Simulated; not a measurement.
# B2Br2Li2, PBE: a self-consistent calculation at fixed positions

Program: an electronic-structure code (development build), plane waves with its own PAW datasets. The cell is a known structure type with other elements put in, then strained and with its atoms displaced. It was generated, and needn't be a real material.

## Input

Lengths are in Å, energies in eV and positions fractional. Keys for the starting density, mixing and convergence are left out.

```yaml
crystal:
  lattice:
    - [4.142276, 0.003089, 0.000912]
    - [-2.068463, 3.573299, 0.000241]
    - [0.001482, 0.001308, 6.705754]
  atoms:
    - { symbol: B, position: [0.338862, 0.675028, 0.065622] }
    - { symbol: B, position: [0.694087, 0.35678, 0.556527] }
    - { symbol: Br, position: [0.330188, 0.668113, 0.451773] }
    - { symbol: Br, position: [0.675539, 0.328769, 0.956319] }
    - { symbol: Li, position: [0.986586, 0.991243, 0.244384] }
    - { symbol: Li, position: [0.014336, 0.013869, 0.749191] }
kpoints:
  mp_grid: { grid: [5, 5, 3], shift: [0.5, 0.0, 0.0] }
magnetization:
  spin_polarized: false
scf:
  occupations: { method: methfessel_paxton, width: 0.0183 }
  lower_state_search: "off"
hamiltonian:
  pseudopotentials: { kind: paw }
  xc: pbe
basis:
  ecutwfc: 420
```

## Result

- Free energy: -6281.2669 eV per cell, -1046.8778 eV per atom (its zero depends on the PAW datasets)
- Energy extrapolated to zero smearing: -6281.2668 eV per cell
- Valence electrons: 26
- k-points at the start of the run: 38
- Spin: not polarised

Electrons near each atom are the smooth valence density's integral over a sphere (radii in Å: B 1.15, Br 1.40, Li 1.40). The spheres may overlap, only waves up to 11 Å⁻¹ are summed, and the values aren't ionic charges.

| Atom | Electrons |
|---|---|
| B 1 | 2.27 |
| B 2 | 2.27 |
| Br 3 | 6.08 |
| Br 4 | 6.07 |
| Li 5 | 2.57 |
| Li 6 | 2.55 |

Long-wave Fourier components of the smooth valence density, as its integral over the cell times exp(-iG·r), in electrons:

| h k l | d, Å | Re | Im |
|---|---|---|---|
| 0 0 1 | 6.706 | 0.07 | -0.29 |
| 1 0 0 | 3.587 | -0.96 | 0.25 |
| 1 -1 0 | 3.582 | -1.80 | 0.16 |
| 0 1 0 | 3.575 | -1.40 | 0.09 |
| 0 0 2 | 3.353 | 3.94 | 1.35 |
| 1 0 1 | 3.163 | -2.24 | 3.05 |
| 1 0 -1 | 3.162 | 2.06 | 2.66 |
| 1 -1 1 | 3.160 | 2.34 | -2.65 |
| 1 -1 -1 | 3.159 | -2.49 | -2.72 |
| 0 1 1 | 3.155 | 2.99 | -2.96 |
| 0 1 -1 | 3.154 | -2.34 | -2.96 |
| 1 0 2 | 2.450 | -4.98 | -0.27 |
| 1 0 -2 | 2.449 | -5.16 | 0.63 |
| 1 -1 2 | 2.448 | -5.46 | -0.68 |

This state isn't known to be the ground state.
